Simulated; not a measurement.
# Si2Al2Tb, PBE: a self-consistent calculation at fixed positions

Program: an electronic-structure code (development build), plane waves with its own PAW datasets. The cell is a known structure type with other elements put in, then strained and with its atoms displaced. It was generated, and needn't be a real material.

## Input

Lengths are in Å, energies in eV and positions fractional. Keys for the starting density, mixing and convergence are left out.

```yaml
crystal:
  lattice:
    - [0.125974, 4.169761, -0.075771]
    - [4.249815, 0.125974, 0.043662]
    - [2.136539, 2.236989, -4.883646]
  atoms:
    - { symbol: Si, position: [0.331422, 0.3338, 0.297455] }
    - { symbol: Si, position: [0.637175, 0.651024, 0.72887] }
    - { symbol: Al, position: [0.790314, 0.282188, 0.470073] }
    - { symbol: Al, position: [0.249007, 0.784778, 0.485097] }
    - { symbol: Tb, position: [0.96921, 0.005965, 0.012612] }
kpoints:
  mp_grid: { grid: [5, 5, 4], shift: [0.5, 0.0, 0.0] }
magnetization:
  spin_polarized: false
scf:
  occupations: { method: fermi_dirac }
  lower_state_search: "off"
hamiltonian:
  pseudopotentials: { kind: paw }
  xc: pbe
basis:
  ecutwfc: 420
```

## Result

- Free energy: -12284.9781 eV per cell, -2456.9956 eV per atom (its zero depends on the PAW datasets)
- Energy extrapolated to zero smearing: -12284.6033 eV per cell
- Valence electrons: 33
- k-points at the start of the run: 51
- Spin: not polarised

Electrons near each atom are the smooth valence density's integral over a sphere (radii in Å: Si 1.40, Al 1.40, Tb 1.40). The spheres may overlap, only waves up to 11 Å⁻¹ are summed, and the values aren't ionic charges.

| Atom | Electrons |
|---|---|
| Si 1 | 3.93 |
| Si 2 | 3.58 |
| Al 3 | 2.74 |
| Al 4 | 2.69 |
| Tb 5 | 16.92 |

Long-wave Fourier components of the smooth valence density, as its integral over the cell times exp(-iG·r), in electrons:

| h k l | d, Å | Re | Im |
|---|---|---|---|
| 0 0 1 | 4.864 | 10.8 | -1.62 |
| 0 1 0 | 3.922 | 11.8 | -0.66 |
| 1 0 1 | 3.879 | 10.8 | 1.55 |
| 0 1 1 | 3.858 | 10.8 | -1.50 |
| 1 0 0 | 3.776 | 11.6 | 2.36 |
| 1 1 1 | 3.065 | 13.1 | 1.38 |
| 1 -1 0 | 2.885 | 12.1 | 2.62 |
| 1 1 2 | 2.607 | 10.7 | -0.12 |
| 1 0 2 | 2.606 | 11.6 | 0.29 |
| 0 1 -1 | 2.605 | 11.7 | 0.64 |
| 1 1 0 | 2.580 | 9.91 | 1.33 |
| 0 1 2 | 2.549 | 11.1 | -2.08 |
| 1 -1 1 | 2.528 | 9.89 | 1.59 |
| 1 0 -1 | 2.513 | 10.6 | 2.95 |

This state isn't known to be the ground state.
